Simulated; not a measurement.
# TlClO4, PBE: a self-consistent calculation at fixed positions

Program: an electronic-structure code (development build), plane waves with its own PAW datasets. The cell is strained, with displaced atoms. It was generated, and needn't be a real material.

## Input

Lengths are in Å, energies in eV and positions fractional. Keys for the starting density, mixing and convergence are left out.

```yaml
crystal:
  lattice:
    - [-0.015041, 3.824804, 3.777043]
    - [3.828097, 0.018043, 3.743959]
    - [3.852367, 3.815989, -0.006226]
  atoms:
    - { symbol: Tl, position: [0.51203, 0.499464, 0.483438] }
    - { symbol: Cl, position: [0.989074, 0.975155, 0.991917] }
    - { symbol: O, position: [0.106795, 0.166904, 0.151307] }
    - { symbol: O, position: [0.594084, 0.12251, 0.107958] }
    - { symbol: O, position: [0.119509, 0.121513, 0.601238] }
    - { symbol: O, position: [0.092887, 0.662938, 0.126498] }
kpoints:
  mp_grid: { grid: [4, 4, 4], shift: [0.5, 0.5, 0.5] }
magnetization:
  spin_polarized: false
scf:
  occupations: { method: fermi_dirac }
  lower_state_search: "off"
hamiltonian:
  pseudopotentials: { kind: paw }
  xc: pbe
basis:
  ecutwfc: 420
```

## Result

- Free energy: -14780.7020 eV per cell, -2463.4503 eV per atom (its zero depends on the PAW datasets)
- Energy extrapolated to zero smearing: -14780.6805 eV per cell
- Valence electrons: 44
- k-points at the start of the run: 32
- Spin: not polarised

Electrons near each atom are the smooth valence density's integral over a sphere (radii in Å: Tl 1.40, Cl 1.28, O 0.95). The spheres may overlap, only waves up to 11 Å⁻¹ are summed, and the values aren't ionic charges.

| Atom | Electrons |
|---|---|
| Tl 1 | 11.09 |
| Cl 2 | 8.12 |
| O 3 | 5.30 |
| O 4 | 5.46 |
| O 5 | 5.48 |
| O 6 | 6.00 |

Long-wave Fourier components of the smooth valence density, as its integral over the cell times exp(-iG·r), in electrons:

| h k l | d, Å | Re | Im |
|---|---|---|---|
| 1 0 0 | 4.418 | 3.17 | -5.74 |
| 0 0 1 | 4.404 | 1.85 | -8.87 |
| 1 1 1 | 4.395 | -0.58 | 11.0 |
| 0 1 0 | 4.367 | 2.70 | -6.76 |
| 0 1 1 | 3.848 | 11.5 | 1.87 |
| 1 0 1 | 3.811 | 10.9 | 0.59 |
| 1 1 0 | 3.763 | 11.1 | 0.17 |
| 1 1 2 | 2.711 | 8.83 | 3.57 |
| 1 0 -1 | 2.704 | 8.35 | 1.02 |
| 1 -1 0 | 2.704 | 8.72 | -1.62 |
| 2 1 1 | 2.688 | 8.86 | 0.95 |
| 1 2 1 | 2.677 | 8.76 | 6.79 |
| 0 1 -1 | 2.668 | 8.45 | 0.30 |
| 0 1 2 | 2.320 | -6.80 | -5.66 |

This state isn't known to be the ground state.
